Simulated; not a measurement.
# Cu2Au2Li2O2, PBE: a self-consistent calculation at fixed positions

Program: an electronic-structure code (development build), plane waves with its own PAW datasets. The cell is a known structure type with other elements put in, at an estimated volume. It was generated, and needn't be a real material.

## Input

Lengths are in Å, energies in eV and positions fractional. Keys for the starting density, mixing and convergence are left out.

```yaml
crystal:
  lattice:
    - [3.805962, 0.0, 0.0]
    - [0.0, 3.805962, 0.0]
    - [0.0, 0.0, 8.608949]
  atoms:
    - { symbol: Cu, position: [0.75, 0.25, 0.5] }
    - { symbol: Cu, position: [0.25, 0.75, 0.5] }
    - { symbol: Au, position: [0.25, 0.25, 0.3442] }
    - { symbol: Au, position: [0.75, 0.75, 0.6558] }
    - { symbol: Li, position: [0.25, 0.75, 0.0] }
    - { symbol: Li, position: [0.75, 0.25, 0.0] }
    - { symbol: O, position: [0.25, 0.25, 0.9256] }
    - { symbol: O, position: [0.75, 0.75, 0.0744] }
kpoints:
  mp_grid: { grid: [5, 5, 2], shift: [0.5, 0.5, 0.5] }
magnetization:
  spin_polarized: false
scf:
  occupations: { method: fermi_dirac, width: 0.0284 }
  lower_state_search: "off"
hamiltonian:
  pseudopotentials: { kind: paw }
  xc: pbe
basis:
  ecutwfc: 420
```

## Result

- Free energy: -41088.2086 eV per cell, -5136.0261 eV per atom (its zero depends on the PAW datasets)
- Energy extrapolated to zero smearing: -41088.1899 eV per cell
- Valence electrons: 94
- k-points at the start of the run: 6
- Spin: not polarised

Electrons near each atom are the smooth valence density's integral over a sphere (radii in Å: Cu 1.40, Au 1.40, Li 1.40, O 0.95). The spheres may overlap, only waves up to 11 Å⁻¹ are summed, and the values aren't ionic charges.

| Atom | Electrons |
|---|---|
| Cu 1 | 19.23 |
| Cu 2 | 19.23 |
| Au 3 | 17.97 |
| Au 4 | 17.97 |
| Li 5 | 3.40 |
| Li 6 | 3.40 |
| O 7 | 5.42 |
| O 8 | 5.42 |

Long-wave Fourier components of the smooth valence density, as its integral over the cell times exp(-iG·r), in electrons:

| h k l | d, Å | Re | Im |
|---|---|---|---|
| 0 0 1 | 8.609 | -40.4 | 0.00 |
| 0 0 2 | 4.304 | 32.8 | 0.00 |
| 0 1 1 | 3.481 | -17.2 | 0.00 |
| 0 1 -1 | 3.481 | 17.2 | 0.00 |
| 1 0 1 | 3.481 | -17.2 | 0.00 |
| 1 0 -1 | 3.481 | 17.2 | 0.00 |
| 0 0 3 | 2.870 | -1.37 | 0.00 |
| 0 1 2 | 2.851 | 27.7 | 0.00 |
| 0 1 -2 | 2.851 | -27.7 | 0.00 |
| 1 0 2 | 2.851 | 27.7 | 0.00 |
| 1 0 -2 | 2.851 | -27.7 | 0.00 |
| 1 1 0 | 2.691 | 1.78 | 0.00 |
| 1 -1 0 | 2.691 | -1.78 | 0.00 |
| 1 1 1 | 2.569 | -19.2 | 0.00 |

This state isn't known to be the ground state.
